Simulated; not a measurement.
# CClH2, r2SCAN: a self-consistent calculation at fixed positions

Program: an electronic-structure code (development build), plane waves with its own PAW datasets. The system is an isolated atom, molecule or cluster in a periodic box.

## Input

Lengths are in Å, energies in eV and positions fractional. Keys for the starting density, mixing and convergence are left out.

```yaml
crystal:
  lattice:
    - [10.126094, 0.0, 0.0]
    - [0.0, 12.263781, 0.0]
    - [0.0, 0.0, 11.835975]
  atoms:
    - { symbol: C, position: [0.475598622, 0.554920524, 0.494654326], spin: 1.0 }
    - { symbol: Cl, position: [0.509084999, 0.40986852, 0.492234118], spin: 0.0 }
    - { symbol: H, position: [0.524401378, 0.59013148, 0.427047708], spin: 0.0 }
    - { symbol: H, position: [0.517136579, 0.586991859, 0.572952292], spin: 0.0 }
kpoints:
  mp_grid: { grid: [1, 1, 1], shift: [0.0, 0.0, 0.0] }
magnetization:
  spin_polarized: true
scf:
  occupations: { method: gaussian, width: 0.0182 }
hamiltonian:
  pseudopotentials: { kind: paw }
  xc: r2scan
basis:
  ecutwfc: 500
```

## Result

- Free energy: -1365.8376 eV per cell, -341.4594 eV per atom (its zero depends on the PAW datasets)
- Energy extrapolated to zero smearing: -1365.8376 eV per cell
- Valence electrons: 13
- k-points at the start of the run: 1
- Spin: collinear
- Total spin moment of the cell: about 1.0 μB

Electrons near each atom are the smooth valence density's integral over a sphere (radii in Å: C 1.06, Cl 1.28, H 0.66). The spheres may overlap, only waves up to 11 Å⁻¹ are summed, and the values aren't ionic charges. The spin moments are the program's own, from other spheres that don't overlap.

| Atom | Electrons | Spin moment, μB |
|---|---|---|
| C 1 | 4.09 | 0.16 |
| Cl 2 | 6.28 | 0.06 |
| H 3 | 0.95 | 0.00 |
| H 4 | 0.87 | 0.00 |

Long-wave Fourier components of the smooth valence density, as its integral over the cell times exp(-iG·r), in electrons:

| h k l | d, Å | Re | Im |
|---|---|---|---|
| 0 1 0 | 12.264 | -11.0 | -1.40 |
| 0 0 1 | 11.836 | -12.3 | -0.46 |
| 1 0 0 | 10.126 | -12.2 | -0.01 |
| 0 1 1 | 8.517 | 10.2 | 1.76 |
| 0 1 -1 | 8.517 | 10.5 | 0.99 |
| 1 1 0 | 7.808 | 10.6 | 1.33 |
| 1 -1 0 | 7.808 | 9.99 | -1.23 |
| 1 0 1 | 7.694 | 11.5 | 0.46 |
| 1 0 -1 | 7.694 | 11.5 | -0.40 |
| 1 1 1 | 6.518 | -9.87 | -1.69 |
| 1 1 -1 | 6.518 | -10.1 | -0.96 |
| 1 -1 1 | 6.518 | -9.56 | 0.84 |
| 1 -1 -1 | 6.518 | -9.30 | 1.54 |
| 0 2 0 | 6.132 | 5.99 | 1.72 |

This state isn't known to be the ground state.
